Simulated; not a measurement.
# Os2P4, a composed functional: a self-consistent calculation at fixed positions

Program: an electronic-structure code (development build), plane waves with its own PAW datasets. The cell is a known structure type with other elements put in, at an estimated volume. It was generated, and needn't be a real material.

## Input

Lengths are in Å, energies in eV and positions fractional. Keys for the starting density, mixing and convergence are left out.

```yaml
crystal:
  lattice:
    - [6.04763951, 0.0, 0.0]
    - [0.0, 5.63971438, 0.0]
    - [0.0, 0.0, 2.84376674]
  atoms:
    - { symbol: Os, position: [0.0, 0.0, 0.0] }
    - { symbol: Os, position: [0.5, 0.5, 0.5] }
    - { symbol: P, position: [0.625, 0.17, 0.0] }
    - { symbol: P, position: [0.375, 0.83, 0.0] }
    - { symbol: P, position: [0.125, 0.33, 0.5] }
    - { symbol: P, position: [0.875, 0.67, 0.5] }
kpoints:
  mp_grid: { grid: [3, 3, 6], shift: [0.5, 0.5, 0.0] }
magnetization:
  spin_polarized: false
scf:
  occupations: { method: fermi_dirac }
  lower_state_search: "off"
hamiltonian:
  pseudopotentials: { kind: paw }
  xc: { exchange: rpbe, correlation: lyp }
basis:
  ecutwfc: 420
```

## Result

- Free energy: -25808.8990 eV per cell, -4301.4832 eV per atom (its zero depends on the PAW datasets)
- Energy extrapolated to zero smearing: -25808.8928 eV per cell
- Valence electrons: 52
- k-points at the start of the run: 16
- Spin: not polarised

Electrons near each atom are the smooth valence density's integral over a sphere (radii in Å: Os 1.40, P 1.39). The spheres may overlap, only waves up to 11 Å⁻¹ are summed, and the values aren't ionic charges.

| Atom | Electrons |
|---|---|
| Os 1 | 15.07 |
| Os 2 | 15.07 |
| P 3 | 4.71 |
| P 4 | 4.71 |
| P 5 | 4.71 |
| P 6 | 4.71 |

Long-wave Fourier components of the smooth valence density, as its integral over the cell times exp(-iG·r), in electrons:

| h k l | d, Å | Re | Im |
|---|---|---|---|
| 1 1 0 | 4.125 | 19.5 | 0.00 |
| 1 -1 0 | 4.125 | 19.5 | 0.00 |
| 2 0 0 | 3.024 | 18.1 | 0.00 |
| 0 2 0 | 2.820 | 13.7 | 0.00 |
| 2 1 0 | 2.665 | -4.40 | 0.00 |
| 2 -1 0 | 2.665 | 4.40 | 0.00 |
| 1 0 1 | 2.574 | 11.9 | 0.00 |
| 1 0 -1 | 2.574 | 11.9 | 0.00 |
| 1 2 0 | 2.556 | 2.77 | 0.00 |
| 1 -2 0 | 2.556 | -2.77 | 0.00 |
| 0 1 1 | 2.539 | 17.3 | 0.00 |
| 0 1 -1 | 2.539 | 17.3 | 0.00 |
| 1 1 1 | 2.341 | 2.10 | 0.00 |
| 1 1 -1 | 2.341 | 2.10 | 0.00 |

This state isn't known to be the ground state.
